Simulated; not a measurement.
# KVF3, r2SCAN: a self-consistent calculation at fixed positions

Program: an electronic-structure code (development build), plane waves with its own PAW datasets. The cell is a known structure type with other elements put in, at an estimated volume. It was generated, and needn't be a real material.

## Input

Lengths are in Å, energies in eV and positions fractional. Keys for the starting density, mixing and convergence are left out.

```yaml
crystal:
  lattice:
    - [3.99336925, 0.0, 0.0]
    - [0.0, 3.99336925, 0.0]
    - [0.0, 0.0, 3.99336925]
  atoms:
    - { symbol: K, position: [0.0, 0.0, 0.0] }
    - { symbol: V, position: [0.5, 0.5, 0.5] }
    - { symbol: F, position: [0.5, 0.5, 0.0] }
    - { symbol: F, position: [0.0, 0.5, 0.5] }
    - { symbol: F, position: [0.5, 0.0, 0.5] }
kpoints:
  mp_grid: { grid: [5, 5, 5], shift: [0.5, 0.5, 0.5] }
magnetization:
  spin_polarized: false
scf:
  occupations: { method: gaussian, width: 0.0359 }
  lower_state_search: "off"
hamiltonian:
  pseudopotentials: { kind: paw }
  xc: r2scan
basis:
  ecutwfc: 500
```

## Result

- Free energy: -6893.1297 eV per cell, -1378.6259 eV per atom (its zero depends on the PAW datasets)
- Energy extrapolated to zero smearing: -6893.1272 eV per cell
- Valence electrons: 43
- k-points at the start of the run: 10
- Spin: not polarised

Electrons near each atom are the smooth valence density's integral over a sphere (radii in Å: K 1.40, V 1.40, F 0.96). The spheres may overlap, only waves up to 11 Å⁻¹ are summed, and the values aren't ionic charges.

| Atom | Electrons |
|---|---|
| K 1 | 7.86 |
| V 2 | 12.79 |
| F 3 | 6.79 |
| F 4 | 6.79 |
| F 5 | 6.79 |

Long-wave Fourier components of the smooth valence density, as its integral over the cell times exp(-iG·r), in electrons:

| h k l | d, Å | Re | Im |
|---|---|---|---|
| 0 0 1 | 3.993 | -9.78 | 0.00 |
| 0 1 0 | 3.993 | -9.78 | 0.00 |
| 1 0 0 | 3.993 | -9.78 | 0.00 |
| 0 1 1 | 2.824 | 7.47 | 0.00 |
| 0 1 -1 | 2.824 | 7.47 | 0.00 |
| 1 0 1 | 2.824 | 7.47 | 0.00 |
| 1 0 -1 | 2.824 | 7.47 | 0.00 |
| 1 1 0 | 2.824 | 7.47 | 0.00 |
| 1 -1 0 | 2.824 | 7.47 | 0.00 |
| 1 1 1 | 2.306 | 10.7 | 0.00 |
| 1 1 -1 | 2.306 | 10.7 | 0.00 |
| 1 -1 1 | 2.306 | 10.7 | 0.00 |
| 1 -1 -1 | 2.306 | 10.7 | 0.00 |
| 0 0 2 | 1.997 | 20.7 | 0.00 |

This state isn't known to be the ground state.
